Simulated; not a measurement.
# Sr2MoFeO5, PBE: a self-consistent calculation at fixed positions

Program: an electronic-structure code (development build), plane waves with its own PAW datasets. The cell is a crystal's, with a point defect. It was generated, and needn't be a real material.

## Input

Lengths are in Å, energies in eV and positions fractional. Keys for the starting density, mixing and convergence are left out.

```yaml
crystal:
  lattice:
    - [0.060442, 5.726143, -0.065005]
    - [5.443682, 0.060442, -0.043994]
    - [2.783275, 2.939412, -3.969027]
  atoms:
    - { symbol: Sr, position: [0.742947, 0.265872, 0.485754] }
    - { symbol: Sr, position: [0.253197, 0.750224, 0.515131] }
    - { symbol: Mo, position: [0.510353, 0.511555, 0.986078] }
    - { symbol: Fe, position: [0.992451, 0.998899, 0.979676] }
    - { symbol: O, position: [0.243658, 0.242077, 0.518414] }
    - { symbol: O, position: [0.778673, 0.730222, 0.478207] }
    - { symbol: O, position: [0.268143, 0.290807, 0.96766] }
    - { symbol: O, position: [0.285895, 0.738578, 0.985357] }
    - { symbol: O, position: [0.743152, 0.733765, 0.005152] }
kpoints:
  mp_grid: { grid: [4, 4, 5], shift: [0.0, 0.0, 0.5] }
magnetization:
  spin_polarized: false
scf:
  occupations: { method: fermi_dirac }
  lower_state_search: "off"
hamiltonian:
  pseudopotentials: { kind: paw }
  xc: pbe
basis:
  ecutwfc: 420
```

## Result

- Free energy: -19366.9456 eV per cell, -2151.8828 eV per atom (its zero depends on the PAW datasets)
- Energy extrapolated to zero smearing: -19366.8998 eV per cell
- Valence electrons: 80
- k-points at the start of the run: 42
- Spin: not polarised

Electrons near each atom are the smooth valence density's integral over a sphere (radii in Å: Sr 1.40, Mo 1.40, Fe 1.40, O 0.95). The spheres may overlap, only waves up to 11 Å⁻¹ are summed, and the values aren't ionic charges.

| Atom | Electrons |
|---|---|
| Sr 1 | 8.06 |
| Sr 2 | 8.05 |
| Mo 3 | 13.66 |
| Fe 4 | 16.24 |
| O 5 | 5.71 |
| O 6 | 5.69 |
| O 7 | 5.69 |
| O 8 | 5.80 |
| O 9 | 5.73 |

Long-wave Fourier components of the smooth valence density, as its integral over the cell times exp(-iG·r), in electrons:

| h k l | d, Å | Re | Im |
|---|---|---|---|
| 1 0 1 | 4.671 | 4.57 | -3.12 |
| 1 0 0 | 4.571 | 1.91 | -3.91 |
| 0 1 1 | 4.501 | 2.76 | 6.99 |
| 0 1 0 | 4.436 | -0.02 | 6.14 |
| 1 1 1 | 3.987 | 15.4 | 2.65 |
| 0 0 1 | 3.913 | 15.2 | 3.73 |
| 1 -1 0 | 3.903 | 25.4 | 0.24 |
| 2 0 1 | 2.862 | 22.4 | 2.71 |
| 1 1 2 | 2.832 | 13.4 | 2.58 |
| 1 -1 1 | 2.769 | 21.4 | 6.26 |
| 1 -1 -1 | 2.757 | 22.4 | 1.76 |
| 1 1 0 | 2.755 | 13.7 | -0.52 |
| 0 2 1 | 2.721 | 21.3 | 1.27 |
| 2 1 2 | 2.450 | 2.57 | 0.08 |

This state isn't known to be the ground state.
